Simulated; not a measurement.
# ReO6Sr2Cd, r2SCAN: a self-consistent calculation at fixed positions

Program: an electronic-structure code (development build), plane waves with its own PAW datasets. The cell is a known structure type with other elements put in, at an estimated volume. It was generated, and needn't be a real material.

## Input

Lengths are in Å, energies in eV and positions fractional. Keys for the starting density, mixing and convergence are left out.

```yaml
crystal:
  lattice:
    - [0.0, 5.776887, 0.0]
    - [5.776887, 0.0, 0.0]
    - [2.888443, 2.888443, -4.144995]
  atoms:
    - { symbol: Re, position: [0.5, 0.5, 0.0] }
    - { symbol: O, position: [0.257, 0.257, 0.486] }
    - { symbol: O, position: [0.743, 0.743, 0.514] }
    - { symbol: O, position: [0.2238, 0.2934, 0.0] }
    - { symbol: O, position: [0.2934, 0.7762, 0.0] }
    - { symbol: O, position: [0.7762, 0.7066, 0.0] }
    - { symbol: O, position: [0.7066, 0.2238, 0.0] }
    - { symbol: Sr, position: [0.75, 0.25, 0.5] }
    - { symbol: Sr, position: [0.25, 0.75, 0.5] }
    - { symbol: Cd, position: [0.0, 0.0, 0.0] }
kpoints:
  mp_grid: { grid: [4, 4, 4], shift: [0.0, 0.0, 0.0] }
magnetization:
  spin_polarized: false
scf:
  occupations: { method: fermi_dirac }
  lower_state_search: "off"
hamiltonian:
  pseudopotentials: { kind: paw }
  xc: r2scan
basis:
  ecutwfc: 500
```

## Result

- Free energy: -29676.9625 eV per cell, -2967.6963 eV per atom (its zero depends on the PAW datasets)
- Energy extrapolated to zero smearing: -29676.8601 eV per cell
- Valence electrons: 91
- k-points at the start of the run: 14
- Spin: not polarised

Electrons near each atom are the smooth valence density's integral over a sphere (radii in Å: Re 1.40, O 0.95, Sr 1.40, Cd 1.40). The spheres may overlap, only waves up to 11 Å⁻¹ are summed, and the values aren't ionic charges.

| Atom | Electrons |
|---|---|
| Re 1 | 13.99 |
| O 2 | 5.70 |
| O 3 | 5.70 |
| O 4 | 5.71 |
| O 5 | 5.71 |
| O 6 | 5.71 |
| O 7 | 5.71 |
| Sr 8 | 7.96 |
| Sr 9 | 7.96 |
| Cd 10 | 19.16 |

Long-wave Fourier components of the smooth valence density, as its integral over the cell times exp(-iG·r), in electrons:

| h k l | d, Å | Re | Im |
|---|---|---|---|
| 0 1 0 | 4.740 | 3.86 | 0.00 |
| 1 0 1 | 4.740 | 3.86 | 0.00 |
| 0 1 1 | 4.740 | 3.86 | 0.00 |
| 1 0 0 | 4.740 | 3.86 | 0.00 |
| 0 0 1 | 4.145 | 24.3 | 0.00 |
| 1 1 1 | 4.085 | 23.2 | 0.00 |
| 1 -1 0 | 4.085 | 23.2 | 0.00 |
| 1 1 0 | 2.909 | 20.1 | 0.00 |
| 1 1 2 | 2.909 | 20.1 | 0.00 |
| 1 -1 1 | 2.909 | 20.1 | 0.00 |
| 1 -1 -1 | 2.909 | 20.1 | 0.00 |
| 0 2 1 | 2.888 | 22.6 | 0.00 |
| 2 0 1 | 2.888 | 22.6 | 0.00 |
| 0 1 2 | 2.493 | 5.56 | 0.00 |

This state isn't known to be the ground state.
